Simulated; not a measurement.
# F6CdTi, PBE: a self-consistent calculation at fixed positions

Program: an electronic-structure code (development build), plane waves with its own PAW datasets. The cell is a slab in vacuum. It was generated, and needn't be a real material.

## Input

Lengths are in Å, energies in eV and positions fractional. Keys for the starting density, mixing and convergence are left out.

```yaml
crystal:
  lattice:
    - [5.330998, 0.0, 0.0]
    - [2.693269, 5.016569, 0.0]
    - [0.0, 0.0, 22.01114123]
  atoms:
    - { symbol: F, position: [0.870027, 0.131725, 0.45614982] }
    - { symbol: F, position: [0.858349, 0.002411, 0.58774229] }
    - { symbol: F, position: [0.383986, 0.008587, 0.53082886] }
    - { symbol: F, position: [0.857042, 0.655538, 0.50502993] }
    - { symbol: F, position: [0.480005, 0.571158, 0.5776503] }
    - { symbol: F, position: [0.372636, 0.769328, 0.41225771] }
    - { symbol: Cd, position: [0.686424, 0.773966, 0.58125279] }
    - { symbol: Ti, position: [0.38482, 0.401764, 0.48076228] }
kpoints:
  mp_grid: { grid: [4, 4, 1], shift: [0.0, 0.0, 0.0] }
magnetization:
  spin_polarized: false
scf:
  occupations: { method: fermi_dirac }
hamiltonian:
  pseudopotentials: { kind: paw }
  xc: pbe
basis:
  ecutwfc: 420
efield:
  axis: 3
  dipole_correction: true
```

## Result

- Free energy: -15597.8492 eV per cell, -1949.7312 eV per atom (its zero depends on the PAW datasets)
- Energy extrapolated to zero smearing: -15597.7626 eV per cell
- Valence electrons: 74
- k-points at the start of the run: 10
- Spin: not polarised

Electrons near each atom are the smooth valence density's integral over a sphere (radii in Å: F 0.96, Cd 1.40, Ti 1.40). The spheres may overlap, only waves up to 11 Å⁻¹ are summed, and the values aren't ionic charges.

| Atom | Electrons |
|---|---|
| F 1 | 6.48 |
| F 2 | 6.66 |
| F 3 | 6.69 |
| F 4 | 6.70 |
| F 5 | 6.66 |
| F 6 | 6.47 |
| Cd 7 | 19.61 |
| Ti 8 | 9.88 |

Long-wave Fourier components of the smooth valence density, as the integral over the cell of the density times exp(-iG·r), in electrons:

| h k l | d, Å | Re | Im |
|---|---|---|---|
| 0 0 1 | 22.011 | -67.6 | 11.1 |
| 0 0 2 | 11.006 | 50.2 | -18.8 |
| 0 0 3 | 7.337 | -27.0 | 20.8 |
| 0 0 4 | 5.503 | 4.55 | -16.8 |
| 0 1 0 | 5.017 | 3.89 | 20.8 |
| 0 1 1 | 4.891 | -10.8 | -15.2 |
| 0 1 -1 | 4.891 | 4.94 | -19.8 |
| 1 1 0 | 4.718 | -4.42 | -1.04 |
| 1 0 0 | 4.697 | -16.2 | 14.4 |
| 1 1 1 | 4.614 | 3.89 | -7.67 |
| 1 1 -1 | 4.614 | 5.08 | 8.26 |
| 1 0 1 | 4.593 | 3.79 | -15.2 |
| 1 0 -1 | 4.593 | 25.2 | -9.61 |
| 0 1 2 | 4.565 | 14.4 | 4.77 |

This state isn't known to be the ground state.
